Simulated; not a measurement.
# W2Fe2O8, PBE: a self-consistent calculation at fixed positions

Program: an electronic-structure code (development build), plane waves with its own PAW datasets. The cell matches entry 9000223 of the Crystallography Open Database, at 0.993 times its volume per atom.

## Input

Lengths are in Å, energies in eV and positions fractional. Keys for the starting density, mixing and convergence are left out.

```yaml
crystal:
  lattice:
    - [4.74181208, 0.0, 0.0]
    - [0.0, 5.70653589, 0.0]
    - [-0.00692366, 0.0, 4.956306]
  atoms:
    - { symbol: W, position: [0.0, 0.1808, 0.25] }
    - { symbol: W, position: [0.0, 0.8192, 0.75] }
    - { symbol: Fe, position: [0.5, 0.3215, 0.75] }
    - { symbol: Fe, position: [0.5, 0.6785, 0.25] }
    - { symbol: O, position: [0.2167, 0.1017, 0.5833] }
    - { symbol: O, position: [0.7833, 0.1017, 0.9167] }
    - { symbol: O, position: [0.7833, 0.8983, 0.4167] }
    - { symbol: O, position: [0.2167, 0.8983, 0.0833] }
    - { symbol: O, position: [0.2583, 0.39, 0.09] }
    - { symbol: O, position: [0.7417, 0.39, 0.41] }
    - { symbol: O, position: [0.7417, 0.61, 0.91] }
    - { symbol: O, position: [0.2583, 0.61, 0.59] }
kpoints:
  mp_grid: { grid: [4, 3, 4], shift: [0.0, 0.0, 0.0] }
magnetization:
  spin_polarized: true
scf:
  occupations: { method: fermi_dirac }
hamiltonian:
  pseudopotentials: { kind: paw }
  xc: pbe
basis:
  ecutwfc: 420
```

## Result

- Free energy: -34271.1376 eV per cell, -2855.9281 eV per atom (its zero depends on the PAW datasets)
- Energy extrapolated to zero smearing: -34271.0244 eV per cell
- Valence electrons: 108
- k-points at the start of the run: 26 (the crystal's symmetry wasn't imposed)
- Spin: collinear
- Total spin moment of the cell: about -8.0 μB

Electrons near each atom are the smooth valence density's integral over a sphere (radii in Å: W 1.40, Fe 1.40, O 0.95). The spheres may overlap, only waves up to 11 Å⁻¹ are summed, and the values aren't ionic charges. The spin moments are the program's own, from other spheres that don't overlap.

| Atom | Electrons | Spin moment, μB |
|---|---|---|
| W 1 | 13.04 | 0.03 |
| W 2 | 13.04 | 0.03 |
| Fe 3 | 15.54 | -3.37 |
| Fe 4 | 15.54 | -3.38 |
| O 5 | 5.76 | -0.07 |
| O 6 | 5.76 | -0.07 |
| O 7 | 5.76 | -0.07 |
| O 8 | 5.76 | -0.07 |
| O 9 | 5.72 | -0.09 |
| O 10 | 5.72 | -0.09 |
| O 11 | 5.72 | -0.09 |
| O 12 | 5.72 | -0.09 |

Long-wave Fourier components of the smooth valence density, as the integral over the cell of the density times exp(-iG·r), in electrons:

| h k l | d, Å | Re | Im |
|---|---|---|---|
| 0 1 0 | 5.707 | -2.19 | 0.00 |
| 1 0 0 | 4.742 | -3.27 | 0.00 |
| 0 1 1 | 3.742 | 5.79 | 0.00 |
| 0 1 -1 | 3.742 | -5.79 | 0.00 |
| 1 1 0 | 3.647 | 22.0 | 0.00 |
| 1 -1 0 | 3.647 | 22.0 | 0.00 |
| 1 1 -1 | 2.939 | 30.6 | 0.00 |
| 1 -1 -1 | 2.939 | -30.6 | 0.00 |
| 1 1 1 | 2.936 | -31.8 | 0.00 |
| 1 -1 1 | 2.936 | 31.8 | 0.00 |
| 0 2 0 | 2.853 | -14.2 | 0.00 |
| 0 0 2 | 2.478 | -17.0 | 0.00 |
| 0 2 1 | 2.473 | -8.78 | 0.00 |
| 0 2 -1 | 2.473 | 8.78 | 0.00 |

This state isn't known to be the ground state.
